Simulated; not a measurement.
# Ga2O6La2, r2SCAN0: a self-consistent calculation at fixed positions

Program: an electronic-structure code (development build), plane waves with its own PAW datasets. The cell is strained, with displaced atoms. It was generated, and needn't be a real material.

## Input

Lengths are in Å, energies in eV and positions fractional. Keys for the starting density, mixing and convergence are left out.

```yaml
crystal:
  lattice:
    - [2.798297, 1.604512, 4.510886]
    - [-2.788189, 1.595896, 4.507709]
    - [-0.002408, -3.227807, 4.519092]
  atoms:
    - { symbol: Ga, position: [0.987008, 0.010545, 0.010808] }
    - { symbol: Ga, position: [0.491155, 0.512772, 0.527708] }
    - { symbol: O, position: [0.833915, 0.677005, 0.246848] }
    - { symbol: O, position: [0.254049, 0.830932, 0.704979] }
    - { symbol: O, position: [0.687936, 0.232678, 0.817253] }
    - { symbol: O, position: [0.225278, 0.279544, 0.763276] }
    - { symbol: O, position: [0.764168, 0.190321, 0.280916] }
    - { symbol: O, position: [0.322083, 0.7699, 0.158373] }
    - { symbol: La, position: [0.282701, 0.167423, 0.266509] }
    - { symbol: La, position: [0.754679, 0.75744, 0.779825] }
kpoints:
  mp_grid: { grid: [2, 2, 2], shift: [0, 0, 0] }
magnetization:
  spin_polarized: false
scf:
  occupations: { method: fermi_dirac }
hamiltonian:
  pseudopotentials: { kind: paw }
  xc: r2scan0
basis:
  ecutwfc: 500
```

## Result

The hybrid ran on the mesh above. Its free energy and density were then corrected to a 4×4×4 mesh, by adding the change that an r2SCAN run showed between the two meshes.

- Free energy: -23528.9877 eV per cell, -2352.8988 eV per atom (its zero depends on the PAW datasets)
- Valence electrons: 84
- k-points at the start of the run: 8
- Spin: not polarised

Electrons near each atom are the smooth valence density's integral over a sphere (radii in Å: Ga 1.40, O 0.95, La 1.40). The spheres may overlap, only waves up to 11 Å⁻¹ are summed, and the values aren't ionic charges.

| Atom | Electrons |
|---|---|
| Ga 1 | 13.38 |
| Ga 2 | 12.54 |
| O 3 | 5.75 |
| O 4 | 5.84 |
| O 5 | 5.82 |
| O 6 | 5.78 |
| O 7 | 5.80 |
| O 8 | 5.80 |
| La 9 | 8.22 |
| La 10 | 8.09 |

Long-wave Fourier components of the smooth valence density, as the integral over the cell of the density times exp(-iG·r), in electrons:

| h k l | d, Å | Re | Im |
|---|---|---|---|
| 1 0 0 | 4.558 | -1.70 | -0.16 |
| 0 0 1 | 4.553 | 3.91 | 1.21 |
| 0 1 0 | 4.544 | 6.14 | 0.13 |
| 1 1 1 | 4.513 | -1.85 | 1.44 |
| 0 1 1 | 3.940 | 18.0 | -3.01 |
| 1 0 1 | 3.937 | 18.5 | -0.81 |
| 1 1 0 | 3.923 | 16.9 | -2.44 |
| 1 -1 0 | 2.793 | 13.6 | -1.82 |
| 1 0 -1 | 2.793 | 12.6 | 5.01 |
| 0 1 -1 | 2.785 | 14.8 | 1.80 |
| 1 1 2 | 2.777 | 15.3 | -6.90 |
| 2 1 1 | 2.773 | 16.7 | -0.98 |
| 1 2 1 | 2.768 | 16.1 | -1.32 |
| 1 -1 -1 | 2.384 | -0.30 | -1.91 |

This state isn't known to be the ground state.
